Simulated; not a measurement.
# Ni2Sb2As2N10, a composed functional: a self-consistent calculation at fixed positions

Program: an electronic-structure code (development build), plane waves with its own PAW datasets. The cell is a known structure type with other elements put in, then strained and with its atoms displaced. It was generated, and needn't be a real material.

## Input

Lengths are in Å, energies in eV and positions fractional. Keys for the starting density, mixing and convergence are left out.

```yaml
crystal:
  lattice:
    - [6.855367, 0.137858, 0.017591]
    - [-2.386561, 6.20126, 3.6e-05]
    - [-0.530015, -1.860908, 4.849097]
  atoms:
    - { symbol: Ni, position: [0.344991, 0.685011, 0.845427] }
    - { symbol: Ni, position: [0.627774, 0.270191, 0.161599] }
    - { symbol: Sb, position: [0.234568, 0.941154, 0.39594] }
    - { symbol: Sb, position: [0.741922, 0.052568, 0.625333] }
    - { symbol: As, position: [0.208625, 0.376755, 0.090929] }
    - { symbol: As, position: [0.78696, 0.58155, 0.828997] }
    - { symbol: "N", position: [0.476419, 0.051766, 0.777994] }
    - { symbol: "N", position: [0.493822, 0.957976, 0.227721] }
    - { symbol: "N", position: [0.221365, 0.656112, 0.413216] }
    - { symbol: "N", position: [0.772557, 0.373827, 0.578417] }
    - { symbol: "N", position: [0.243068, 0.38588, 0.81928] }
    - { symbol: "N", position: [0.783062, 0.585813, 0.114383] }
    - { symbol: "N", position: [0.917406, 0.195053, 0.102736] }
    - { symbol: "N", position: [0.059582, 0.824826, 0.927013] }
    - { symbol: "N", position: [0.335341, 0.264165, 0.254786] }
    - { symbol: "N", position: [0.641275, 0.721057, 0.700735] }
kpoints:
  mp_grid: { grid: [3, 3, 4], shift: [0.5, 0.0, 0.0] }
magnetization:
  spin_polarized: false
scf:
  occupations: { method: gaussian, width: 0.0125 }
  lower_state_search: "off"
hamiltonian:
  pseudopotentials: { kind: paw }
  xc: { exchange: { pbe: 0.6, slater: 0.4 }, correlation: pbesol }
basis:
  ecutwfc: 420
```

## Result

- Free energy: -37821.9576 eV per cell, -2363.8723 eV per atom (its zero depends on the PAW datasets)
- Energy extrapolated to zero smearing: -37821.9565 eV per cell
- Valence electrons: 146
- k-points at the start of the run: 19
- Spin: not polarised

Electrons near each atom are the smooth valence density's integral over a sphere (radii in Å: Ni 1.38, Sb 1.40, As 1.40, N 1.02). The spheres may overlap, only waves up to 11 Å⁻¹ are summed, and the values aren't ionic charges.

| Atom | Electrons |
|---|---|
| Ni 1 | 17.70 |
| Ni 2 | 17.76 |
| Sb 3 | 13.42 |
| Sb 4 | 13.16 |
| As 5 | 16.44 |
| As 6 | 17.22 |
| N 7 | 4.70 |
| N 8 | 4.68 |
| N 9 | 4.74 |
| N 10 | 5.20 |
| N 11 | 5.44 |
| N 12 | 5.28 |
| N 13 | 4.51 |
| N 14 | 4.53 |
| N 15 | 4.91 |
| N 16 | 4.74 |

Long-wave Fourier components of the smooth valence density, as its integral over the cell times exp(-iG·r), in electrons:

| h k l | d, Å | Re | Im |
|---|---|---|---|
| 1 0 0 | 6.274 | -17.3 | -2.33 |
| 0 1 0 | 5.840 | -7.95 | -4.17 |
| 1 -1 0 | 5.475 | -20.9 | -3.05 |
| 0 0 1 | 4.852 | 20.8 | 4.90 |
| 0 1 -1 | 4.627 | 4.30 | 2.14 |
| 1 0 -1 | 4.355 | 11.2 | -4.43 |
| 1 -1 1 | 3.896 | -11.3 | 5.71 |
| 1 1 0 | 3.625 | 8.74 | 2.66 |
| 1 1 -1 | 3.573 | -12.1 | 5.89 |
| 1 0 1 | 3.470 | -12.4 | -3.35 |
| 1 -1 -1 | 3.414 | 24.2 | 0.84 |
| 2 -1 0 | 3.367 | 36.9 | -4.97 |
| 0 1 1 | 3.213 | -51.6 | -12.0 |
| 1 -2 0 | 3.163 | -12.4 | -0.22 |

This state isn't known to be the ground state.
